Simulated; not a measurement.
# Lu2Cs2Se6Zn2, r2SCAN: a self-consistent calculation at fixed positions

Program: an electronic-structure code (development build), plane waves with its own PAW datasets. The cell is a known structure type with other elements put in, then strained and with its atoms displaced. It was generated, and needn't be a real material.

## Input

Lengths are in Å, energies in eV and positions fractional. Keys for the starting density, mixing and convergence are left out.

```yaml
crystal:
  lattice:
    - [4.015286, -0.094156, 0.091981]
    - [2.188016, -7.917177, 0.07615]
    - [-0.242849, 0.041565, -11.636506]
  atoms:
    - { symbol: Lu, position: [0.963353, 0.049526, 0.029197] }
    - { symbol: Lu, position: [0.966676, 0.997445, 0.500678] }
    - { symbol: Cs, position: [0.730484, 0.542378, 0.745209] }
    - { symbol: Cs, position: [0.299415, 0.485891, 0.24731] }
    - { symbol: Se, position: [0.381116, 0.234216, 0.93565] }
    - { symbol: Se, position: [0.67868, 0.72806, 0.469409] }
    - { symbol: Se, position: [0.595149, 0.797847, 0.070102] }
    - { symbol: Se, position: [0.403546, 0.2328, 0.573527] }
    - { symbol: Se, position: [0.969333, 0.891059, 0.724231] }
    - { symbol: Se, position: [0.0136, 0.096789, 0.257718] }
    - { symbol: Zn, position: [0.467174, 0.039444, 0.753324] }
    - { symbol: Zn, position: [0.549288, 0.944076, 0.254421] }
kpoints:
  mp_grid: { grid: [5, 3, 2], shift: [0.0, 0.0, 0.0] }
magnetization:
  spin_polarized: false
scf:
  occupations: { method: fermi_dirac }
  lower_state_search: "off"
hamiltonian:
  pseudopotentials: { kind: paw }
  xc: r2scan
basis:
  ecutwfc: 500
```

## Result

- Free energy: -80395.4747 eV per cell, -6699.6229 eV per atom (its zero depends on the PAW datasets)
- Energy extrapolated to zero smearing: -80395.4747 eV per cell
- Valence electrons: 188
- k-points at the start of the run: 16
- Spin: not polarised

Electrons near each atom are the smooth valence density's integral over a sphere (radii in Å: Lu 1.40, Cs 1.40, Se 1.40, Zn 1.40). The spheres may overlap, only waves up to 11 Å⁻¹ are summed, and the values aren't ionic charges.

| Atom | Electrons |
|---|---|
| Lu 1 | 22.83 |
| Lu 2 | 22.77 |
| Cs 3 | 6.70 |
| Cs 4 | 6.70 |
| Se 5 | 15.18 |
| Se 6 | 14.98 |
| Se 7 | 15.12 |
| Se 8 | 15.11 |
| Se 9 | 15.39 |
| Se 10 | 15.37 |
| Zn 11 | 11.54 |
| Zn 12 | 11.48 |

Long-wave Fourier components of the smooth valence density, as its integral over the cell times exp(-iG·r), in electrons:

| h k l | d, Å | Re | Im |
|---|---|---|---|
| 0 0 1 | 11.628 | -4.76 | -0.94 |
| 0 1 0 | 7.864 | 81.6 | -3.98 |
| 0 1 -1 | 6.532 | -4.33 | -6.15 |
| 0 1 1 | 6.496 | 8.41 | -14.6 |
| 0 0 2 | 5.814 | 21.8 | -17.6 |
| 0 1 -2 | 4.688 | 7.21 | 7.45 |
| 0 1 2 | 4.662 | 17.4 | -17.0 |
| 0 2 0 | 3.932 | 18.6 | -11.6 |
| 1 1 0 | 3.929 | -0.71 | 7.53 |
| 0 0 3 | 3.876 | -0.20 | -3.56 |
| 1 0 0 | 3.843 | 7.07 | 13.6 |
| 1 1 -1 | 3.773 | 20.6 | -0.07 |
| 0 2 -1 | 3.731 | 5.43 | 4.15 |
| 0 2 1 | 3.718 | -10.0 | -10.9 |

This state isn't known to be the ground state.
